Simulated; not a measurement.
# ErNiSb, PBE: a self-consistent calculation at fixed positions

Program: an electronic-structure code (development build), plane waves with its own PAW datasets. The cell matches entry 1524278 of the Crystallography Open Database, at 1.002 times its volume per atom.

## Input

Lengths are in Å, energies in eV and positions fractional. Keys for the starting density, mixing and convergence are left out.

```yaml
crystal:
  lattice:
    - [0.0, 3.1378917, 3.1378917]
    - [3.1378917, 0.0, 3.1378917]
    - [3.1378917, 3.1378917, 0.0]
  atoms:
    - { symbol: Er, position: [0.5, 0.5, 0.5] }
    - { symbol: Ni, position: [0.25, 0.25, 0.25] }
    - { symbol: Sb, position: [0.0, 0.0, 0.0] }
kpoints:
  mp_grid: { grid: [5, 5, 5], shift: [0.0, 0.0, 0.0] }
magnetization:
  spin_polarized: true
scf:
  occupations: { method: fermi_dirac }
hamiltonian:
  pseudopotentials: { kind: paw }
  xc: pbe
basis:
  ecutwfc: 420
```

## Result

- Free energy: -24413.8147 eV per cell, -8137.9382 eV per atom (its zero depends on the PAW datasets)
- Energy extrapolated to zero smearing: -24413.7568 eV per cell
- Valence electrons: 55
- k-points at the start of the run: 63 (the crystal's symmetry wasn't imposed)
- Spin: collinear
- Total spin moment of the cell: about 2.8 μB

Electrons near each atom are the smooth valence density's integral over a sphere (radii in Å: Er 1.40, Ni 1.38, Sb 1.40). The spheres may overlap, only waves up to 11 Å⁻¹ are summed, and the values aren't ionic charges. The spin moments are the program's own, from other spheres that don't overlap.

| Atom | Electrons | Spin moment, μB |
|---|---|---|
| Er 1 | 20.08 | 2.67 |
| Ni 2 | 17.83 | 0.08 |
| Sb 3 | 13.30 | 0.01 |

Long-wave Fourier components of the smooth valence density, as its integral over the cell times exp(-iG·r), in electrons:

| h k l | d, Å | Re | Im |
|---|---|---|---|
| 0 0 1 | 3.623 | -5.90 | -14.8 |
| 0 1 0 | 3.623 | -5.90 | -14.8 |
| 1 0 0 | 3.623 | -5.90 | -14.8 |
| 1 1 1 | 3.623 | -5.90 | 14.8 |
| 0 1 1 | 3.138 | 10.2 | 0.00 |
| 1 0 1 | 3.138 | 10.2 | 0.00 |
| 1 1 0 | 3.138 | 10.2 | 0.00 |
| 0 1 -1 | 2.219 | 29.3 | 0.00 |
| 1 0 -1 | 2.219 | 29.3 | 0.00 |
| 1 1 2 | 2.219 | 29.3 | 0.00 |
| 1 2 1 | 2.219 | 29.3 | 0.00 |
| 1 -1 0 | 2.219 | 29.3 | 0.00 |
| 2 1 1 | 2.219 | 29.3 | 0.00 |
| 0 1 2 | 1.892 | -4.09 | 9.91 |

This state isn't known to be the ground state. An open f shell has many self-consistent states, and a run often ends in a higher one.
